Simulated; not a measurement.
# Ti2O4, r2SCAN: a self-consistent calculation at fixed positions

Program: an electronic-structure code (development build), plane waves with its own PAW datasets. The cell is strained, with displaced atoms. It was generated, and needn't be a real material.

## Input

Lengths are in Å, energies in eV and positions fractional. Keys for the starting density, mixing and convergence are left out.

```yaml
crystal:
  lattice:
    - [-1.95473276, 2.29730894, 4.9049579]
    - [2.07568541, -1.75071175, 4.73577426]
    - [1.76204868, 1.55802767, -4.68769844]
  atoms:
    - { symbol: Ti, position: [0.00085108, 0.01302827, 0.00441456] }
    - { symbol: Ti, position: [0.74369525, 0.26497709, 0.53472684] }
    - { symbol: O, position: [0.16094365, 0.18112238, 0.97821617] }
    - { symbol: O, position: [0.90266619, 0.40788712, 0.43183302] }
    - { symbol: O, position: [0.56287705, 0.05635821, 0.47467715] }
    - { symbol: O, position: [0.81152176, 0.84326684, 0.98958685] }
kpoints:
  mp_grid: { grid: [5, 5, 7], shift: [0.0, 0.5, 0.5] }
magnetization:
  spin_polarized: false
scf:
  occupations: { method: fermi_dirac }
  lower_state_search: "off"
hamiltonian:
  pseudopotentials: { kind: paw }
  xc: r2scan
basis:
  ecutwfc: 500
```

## Result

- Free energy: -7287.9388 eV per cell, -1214.6565 eV per atom (its zero depends on the PAW datasets)
- Energy extrapolated to zero smearing: -7287.9388 eV per cell
- Valence electrons: 48
- k-points at the start of the run: 88
- Spin: not polarised

Electrons near each atom are the smooth valence density's integral over a sphere (radii in Å: Ti 1.40, O 0.95). The spheres may overlap, only waves up to 11 Å⁻¹ are summed, and the values aren't ionic charges.

| Atom | Electrons |
|---|---|
| Ti 1 | 13.04 |
| Ti 2 | 12.59 |
| O 3 | 5.94 |
| O 4 | 5.80 |
| O 5 | 5.99 |
| O 6 | 5.88 |

Long-wave Fourier components of the smooth valence density, as its integral over the cell times exp(-iG·r), in electrons:

| h k l | d, Å | Re | Im |
|---|---|---|---|
| 1 1 -1 | 4.795 | 1.10 | -1.96 |
| 1 0 0 | 3.699 | 12.0 | 13.4 |
| 0 1 0 | 3.592 | 12.6 | -13.5 |
| 1 0 -1 | 3.510 | 13.5 | -11.1 |
| 0 1 -1 | 3.418 | 11.8 | 9.60 |
| 1 -1 0 | 2.852 | -0.07 | 1.15 |
| 2 1 -1 | 2.603 | -0.78 | 1.41 |
| 0 0 1 | 2.574 | 0.52 | -0.25 |
| 2 0 -1 | 2.519 | 2.14 | 1.99 |
| 1 2 -1 | 2.494 | -1.92 | -1.16 |
| 2 1 -2 | 2.413 | -5.92 | -0.96 |
| 2 2 -2 | 2.398 | 8.16 | 1.71 |
| 0 2 -1 | 2.389 | 2.33 | 0.83 |
| 1 1 0 | 2.369 | 3.40 | -1.81 |

This state isn't known to be the ground state.
